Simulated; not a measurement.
# As2Fe2F4O4, r2SCAN +U: a self-consistent calculation at fixed positions

Program: an electronic-structure code (development build), plane waves with its own PAW datasets. The cell is a known structure type with other elements put in, at an estimated volume. It was generated, and needn't be a real material.

## Input

Lengths are in Å, energies in eV and positions fractional. Keys for the starting density, mixing and convergence are left out.

```yaml
crystal:
  lattice:
    - [0.0, 4.87554116, 0.0]
    - [5.85443328, -2.43777058, 0.0]
    - [1.2983461, 0.0, -5.24756794]
  atoms:
    - { symbol: As, position: [0.18497, 0.0, 0.75] }
    - { symbol: As, position: [0.81503, 0.0, 0.25] }
    - { symbol: Fe, position: [0.5, 0.5, 0.0] }
    - { symbol: Fe, position: [0.0, 0.5, 0.5] }
    - { symbol: F, position: [0.7438, 0.3928, 0.8171] }
    - { symbol: F, position: [0.351, 0.6072, 0.6829] }
    - { symbol: F, position: [0.2562, 0.6072, 0.1829] }
    - { symbol: F, position: [0.649, 0.3928, 0.3171] }
    - { symbol: O, position: [0.1858, 0.1958, 0.0325] }
    - { symbol: O, position: [0.99, 0.8042, 0.4675] }
    - { symbol: O, position: [0.8142, 0.8042, 0.9675] }
    - { symbol: O, position: [0.01, 0.1958, 0.5325] }
kpoints:
  mp_grid: { grid: [4, 3, 4], shift: [0.5, 0.0, 0.5] }
magnetization:
  spin_polarized: false
scf:
  occupations: { method: fermi_dirac }
  lower_state_search: "off"
hamiltonian:
  pseudopotentials: { kind: paw }
  xc: r2scan
  hubbard:
    projectors: atomic
    sites: [{ species: Fe, l: d, u: 5.04, j: 0.83 }]
basis:
  ecutwfc: 500
```

## Result

- Free energy: -24204.8666 eV per cell, -2017.0722 eV per atom (its zero depends on the PAW datasets)
- Energy extrapolated to zero smearing: -24204.7423 eV per cell
- Valence electrons: 114
- k-points at the start of the run: 24
- Spin: not polarised

Electrons near each atom are the smooth valence density's integral over a sphere (radii in Å: As 1.40, Fe 1.40, F 0.96, O 0.95). The spheres may overlap, only waves up to 11 Å⁻¹ are summed, and the values aren't ionic charges.

| Atom | Electrons |
|---|---|
| As 1 | 13.93 |
| As 2 | 13.93 |
| Fe 3 | 16.31 |
| Fe 4 | 16.31 |
| F 5 | 6.75 |
| F 6 | 6.75 |
| F 7 | 6.75 |
| F 8 | 6.75 |
| O 9 | 5.65 |
| O 10 | 5.65 |
| O 11 | 5.65 |
| O 12 | 5.65 |

Eigenvalues of the Hubbard occupation matrices (for one spin):

- Fe 3 3d: 0.24 0.33 0.78 0.98 1.00
- Fe 4 3d: 0.24 0.33 0.78 0.98 1.00

Long-wave Fourier components of the smooth valence density, as its integral over the cell times exp(-iG·r), in electrons:

| h k l | d, Å | Re | Im |
|---|---|---|---|
| 0 1 0 | 5.683 | -15.8 | 0.00 |
| 1 0 0 | 4.481 | 16.1 | 0.00 |
| 1 -1 0 | 4.481 | 16.1 | 0.00 |
| 1 0 1 | 3.579 | -11.5 | 0.00 |
| 1 -1 -1 | 3.579 | 11.5 | 0.00 |
| 1 0 -1 | 3.259 | -41.6 | 0.00 |
| 1 -1 1 | 3.259 | 41.6 | 0.00 |
| 1 1 0 | 2.992 | 21.3 | 0.00 |
| 1 -2 0 | 2.992 | 21.3 | 0.00 |
| 0 2 0 | 2.841 | 32.3 | 0.00 |
| 1 1 1 | 2.841 | 34.7 | 0.00 |
| 1 -2 -1 | 2.841 | -34.7 | 0.00 |
| 0 1 2 | 2.635 | -20.0 | 0.00 |
| 0 0 2 | 2.624 | 4.04 | 0.00 |

This state isn't known to be the ground state.
